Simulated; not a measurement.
# Ca4Tl4, r2SCAN with spin-orbit coupling: a self-consistent calculation at fixed positions

Program: an electronic-structure code (development build), plane waves with its own PAW datasets. The cell is strained, with displaced atoms. It was generated, and needn't be a real material.

## Input

Lengths are in Å, energies in eV and positions fractional. Keys for the starting density, mixing and convergence are left out.

```yaml
crystal:
  lattice:
    - [4.044272, 3.947687, -3.954305]
    - [-3.900684, 3.80646, 3.956666]
    - [3.972464, 0.072974, 3.955472]
  atoms:
    - { symbol: Ca, position: [0.01483, 0.038444, 0.979323] }
    - { symbol: Ca, position: [0.510803, 0.516552, 0.96795] }
    - { symbol: Ca, position: [0.721979, 0.218783, 0.513103] }
    - { symbol: Ca, position: [0.248918, 0.736515, 0.519119] }
    - { symbol: Tl, position: [0.240113, 0.253457, 0.514086] }
    - { symbol: Tl, position: [0.733331, 0.771129, 0.468326] }
    - { symbol: Tl, position: [0.493822, 0.988325, 0.999932] }
    - { symbol: Tl, position: [0.000306, 0.493825, 0.008436] }
kpoints:
  mp_grid: { grid: [3, 3, 3], shift: [0.5, 0.0, 0.5] }
magnetization:
  noncollinear: true
  spin_orbit: true
scf:
  occupations: { method: fermi_dirac }
hamiltonian:
  pseudopotentials: { kind: paw_fr }
  xc: r2scan
basis:
  ecutwfc: 500
```

## Result

- Free energy: -52991.2704 eV per cell, -6623.9088 eV per atom (its zero depends on the PAW datasets)
- Energy extrapolated to zero smearing: -52991.1982 eV per cell
- Valence electrons: 92
- k-points at the start of the run: 14
- Spin: spinor wavefunctions, with every site's spin moment under 0.01 μB

Electrons near each atom are the smooth valence density's integral over a sphere (radii in Å: Ca 1.40, Tl 1.40). The spheres may overlap, only waves up to 11 Å⁻¹ are summed, and the values aren't ionic charges.

| Atom | Electrons |
|---|---|
| Ca 1 | 8.37 |
| Ca 2 | 8.35 |
| Ca 3 | 8.37 |
| Ca 4 | 8.36 |
| Tl 5 | 11.37 |
| Tl 6 | 11.36 |
| Tl 7 | 11.37 |
| Tl 8 | 11.35 |

Long-wave Fourier components of the smooth valence density, as the integral over the cell of the density times exp(-iG·r), in electrons:

| h k l | d, Å | Re | Im |
|---|---|---|---|
| 1 0 0 | 6.452 | -1.91 | -0.85 |
| 0 1 0 | 6.300 | 1.94 | -0.72 |
| 1 -1 0 | 5.604 | -0.39 | 6.51 |
| 0 0 1 | 5.604 | 0.09 | 2.55 |
| 1 0 1 | 4.282 | 4.58 | -1.17 |
| 0 1 1 | 4.228 | 0.54 | -0.73 |
| 1 0 -1 | 4.182 | -1.28 | 0.55 |
| 0 1 -1 | 4.148 | -4.24 | -0.25 |
| 1 -1 1 | 3.970 | -8.39 | -1.17 |
| 1 -1 -1 | 3.955 | -8.55 | -1.96 |
| 1 1 0 | 3.875 | -9.34 | -1.72 |
| 2 -1 0 | 3.400 | -0.09 | 0.58 |
| 1 -2 0 | 3.333 | 1.29 | 2.20 |
| 1 1 1 | 3.227 | 0.05 | -2.38 |

This state isn't known to be the ground state.
